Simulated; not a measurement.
# C2Rb2Pd, PBE: a self-consistent calculation at fixed positions

Program: an electronic-structure code (development build), plane waves with its own PAW datasets. The cell is strained, with displaced atoms. It was generated, and needn't be a real material.

## Input

Lengths are in Å, energies in eV and positions fractional. Keys for the starting density, mixing and convergence are left out.

```yaml
crystal:
  lattice:
    - [2.674434, 4.629322, 0.165409]
    - [-2.87442, 4.744784, 0.076762]
    - [0.0875, 0.138009, 5.117746]
  atoms:
    - { symbol: C, position: [0.998429, 0.002204, 0.382734] }
    - { symbol: C, position: [0.989521, 0.006156, 0.60698] }
    - { symbol: Rb, position: [0.319371, 0.342262, 0.2757] }
    - { symbol: Rb, position: [0.650742, 0.660106, 0.722642] }
    - { symbol: Pd, position: [0.996258, 0.007562, 0.017834] }
kpoints:
  mp_grid: { grid: [4, 4, 4], shift: [0.0, 0.0, 0.0] }
magnetization:
  spin_polarized: false
scf:
  occupations: { method: fermi_dirac }
  lower_state_search: "off"
hamiltonian:
  pseudopotentials: { kind: paw }
  xc: pbe
basis:
  ecutwfc: 420
```

## Result

- Free energy: -14008.3694 eV per cell, -2801.6739 eV per atom (its zero depends on the PAW datasets)
- Energy extrapolated to zero smearing: -14008.3693 eV per cell
- Valence electrons: 44
- k-points at the start of the run: 36
- Spin: not polarised

Electrons near each atom are the smooth valence density's integral over a sphere (radii in Å: C 1.06, Rb 1.40, Pd 1.40). The spheres may overlap, only waves up to 11 Å⁻¹ are summed, and the values aren't ionic charges.

| Atom | Electrons |
|---|---|
| C 1 | 4.71 |
| C 2 | 4.54 |
| Rb 3 | 7.47 |
| Rb 4 | 7.46 |
| Pd 5 | 17.64 |

Long-wave Fourier components of the smooth valence density, as its integral over the cell times exp(-iG·r), in electrons:

| h k l | d, Å | Re | Im |
|---|---|---|---|
| 0 0 1 | 5.110 | 8.00 | -1.91 |
| 0 1 0 | 4.862 | 15.1 | -0.85 |
| 1 0 0 | 4.681 | 15.4 | 0.02 |
| 1 1 0 | 4.679 | 16.1 | -0.78 |
| 1 0 1 | 3.553 | 0.98 | -2.23 |
| 1 1 1 | 3.547 | 18.3 | -1.10 |
| 0 1 -1 | 3.527 | 18.0 | 0.97 |
| 0 1 1 | 3.518 | 1.29 | -2.07 |
| 1 1 -1 | 3.362 | 0.91 | 0.57 |
| 1 0 -1 | 3.359 | 17.5 | 2.47 |
| 1 -1 0 | 2.771 | 22.4 | 1.79 |
| 1 2 0 | 2.770 | 22.4 | -0.26 |
| 2 1 0 | 2.669 | 21.4 | 1.45 |
| 0 0 2 | 2.555 | 4.35 | -2.32 |

This state isn't known to be the ground state.
